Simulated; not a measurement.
# La4As4N4, PBE with spin-orbit coupling: a self-consistent calculation at fixed positions

Program: an electronic-structure code (development build), plane waves with its own PAW datasets. The cell is a known structure type with other elements put in, then strained and with its atoms displaced. It was generated, and needn't be a real material.

## Input

Lengths are in Å, energies in eV and positions fractional. Keys for the starting density, mixing and convergence are left out.

```yaml
crystal:
  lattice:
    - [7.099935, -0.059463, 0.051796]
    - [-0.031662, 3.705732, 0.008357]
    - [0.068078, 0.020629, 9.065698]
  atoms:
    - { symbol: La, position: [0.21879, 0.293721, 0.345092] }
    - { symbol: La, position: [0.256857, 0.752982, 0.856369] }
    - { symbol: La, position: [0.716277, 0.262631, 0.159982] }
    - { symbol: La, position: [0.776152, 0.759242, 0.6482] }
    - { symbol: As, position: [0.067686, 0.29152, 0.043541] }
    - { symbol: As, position: [0.393032, 0.744582, 0.534718] }
    - { symbol: As, position: [0.61371, 0.256998, 0.458576] }
    - { symbol: As, position: [0.901493, 0.731448, 0.977814] }
    - { symbol: "N", position: [0.101613, 0.261053, 0.653099] }
    - { symbol: "N", position: [0.398743, 0.731207, 0.149546] }
    - { symbol: "N", position: [0.601513, 0.267705, 0.851724] }
    - { symbol: "N", position: [0.903958, 0.744719, 0.346719] }
kpoints:
  mp_grid: { grid: [3, 5, 2], shift: [0.5, 0.0, 0.5] }
magnetization:
  noncollinear: true
  spin_orbit: true
scf:
  occupations: { method: fermi_dirac, width: 0.0305 }
hamiltonian:
  pseudopotentials: { kind: paw_fr }
  xc: pbe
basis:
  ecutwfc: 420
```

## Result

- Free energy: -45980.7897 eV per cell, -3831.7325 eV per atom (its zero depends on the PAW datasets)
- Energy extrapolated to zero smearing: -45980.7646 eV per cell
- Valence electrons: 124
- k-points at the start of the run: 15
- Spin: spinor wavefunctions, with every site's spin moment under 0.01 μB

Electrons near each atom are the smooth valence density's integral over a sphere (radii in Å: La 1.40, As 1.40, N 1.02). The spheres may overlap, only waves up to 11 Å⁻¹ are summed, and the values aren't ionic charges.

| Atom | Electrons |
|---|---|
| La 1 | 8.28 |
| La 2 | 8.29 |
| La 3 | 8.37 |
| La 4 | 8.26 |
| As 5 | 14.70 |
| As 6 | 14.24 |
| As 7 | 14.31 |
| As 8 | 14.66 |
| N 9 | 4.43 |
| N 10 | 4.44 |
| N 11 | 4.38 |
| N 12 | 4.44 |

Long-wave Fourier components of the smooth valence density, as its integral over the cell times exp(-iG·r), in electrons:

| h k l | d, Å | Re | Im |
|---|---|---|---|
| 0 0 1 | 9.065 | 0.34 | -3.30 |
| 1 0 0 | 7.099 | 3.60 | 2.50 |
| 1 0 1 | 5.630 | 31.9 | 0.49 |
| 1 0 -1 | 5.549 | 28.8 | 1.63 |
| 0 0 2 | 4.532 | 29.9 | -1.86 |
| 1 0 2 | 3.846 | 3.02 | -0.45 |
| 1 0 -2 | 3.795 | 0.79 | 4.17 |
| 0 1 0 | 3.705 | -8.01 | 0.48 |
| 2 0 0 | 3.549 | 0.21 | -0.15 |
| 0 1 1 | 3.436 | -16.3 | 2.90 |
| 0 1 -1 | 3.424 | 10.2 | -1.69 |
| 2 0 1 | 3.322 | 4.67 | 0.17 |
| 1 -1 0 | 3.308 | -6.17 | 1.84 |
| 2 0 -1 | 3.288 | 7.79 | 3.17 |

A later search on this cell and these settings reached a state 16 meV per atom lower, so the state above isn't the ground state.
